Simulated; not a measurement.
# RbScGe2, PBE: a self-consistent calculation at fixed positions

Program: an electronic-structure code (development build), plane waves with its own PAW datasets. The cell is a known structure type with other elements put in, then strained and with its atoms displaced. It was generated, and needn't be a real material.

## Input

Lengths are in Å, energies in eV and positions fractional. Keys for the starting density, mixing and convergence are left out.

```yaml
crystal:
  lattice:
    - [1.833345, 3.131744, -0.064516]
    - [-1.951602, 3.20002, -0.0803]
    - [0.070542, -2.275451, 7.327433]
  atoms:
    - { symbol: Rb, position: [0.005169, 0.97338, 0.000931] }
    - { symbol: Sc, position: [0.475645, 0.522956, 0.49698] }
    - { symbol: Ge, position: [0.212719, 0.246064, 0.690325] }
    - { symbol: Ge, position: [0.781861, 0.771136, 0.303817] }
kpoints:
  mp_grid: { grid: [6, 6, 3], shift: [0.0, 0.5, 0.0] }
magnetization:
  spin_polarized: false
scf:
  occupations: { method: fermi_dirac, width: 0.0239 }
  lower_state_search: "off"
hamiltonian:
  pseudopotentials: { kind: paw }
  xc: pbe
basis:
  ecutwfc: 420
```

## Result

- Free energy: -13991.3285 eV per cell, -3497.8321 eV per atom (its zero depends on the PAW datasets)
- Energy extrapolated to zero smearing: -13991.3253 eV per cell
- Valence electrons: 48
- k-points at the start of the run: 54
- Spin: not polarised

Electrons near each atom are the smooth valence density's integral over a sphere (radii in Å: Rb 1.40, Sc 1.40, Ge 1.40). The spheres may overlap, only waves up to 11 Å⁻¹ are summed, and the values aren't ionic charges.

| Atom | Electrons |
|---|---|
| Rb 1 | 7.62 |
| Sc 2 | 10.05 |
| Ge 3 | 13.01 |
| Ge 4 | 13.04 |

Long-wave Fourier components of the smooth valence density, as its integral over the cell times exp(-iG·r), in electrons:

| h k l | d, Å | Re | Im |
|---|---|---|---|
| 0 0 1 | 7.273 | -11.3 | -0.40 |
| 0 0 2 | 3.637 | -3.82 | -0.38 |
| 0 1 0 | 3.248 | -0.60 | 1.67 |
| 0 1 -1 | 3.185 | -8.11 | 1.06 |
| 1 0 0 | 3.154 | 2.21 | -1.09 |
| 1 1 -1 | 3.150 | -1.07 | 0.60 |
| 1 0 -1 | 3.081 | -8.66 | 0.79 |
| 1 1 0 | 3.001 | -7.99 | 1.31 |
| 1 1 -2 | 2.791 | 26.6 | -0.88 |
| 0 1 1 | 2.787 | 26.4 | -0.73 |
| 1 0 1 | 2.737 | 24.7 | 1.40 |
| 0 1 -2 | 2.671 | 8.48 | 0.68 |
| 1 0 -2 | 2.599 | 6.28 | -0.88 |
| 1 1 1 | 2.507 | 8.30 | 0.06 |

This state isn't known to be the ground state.
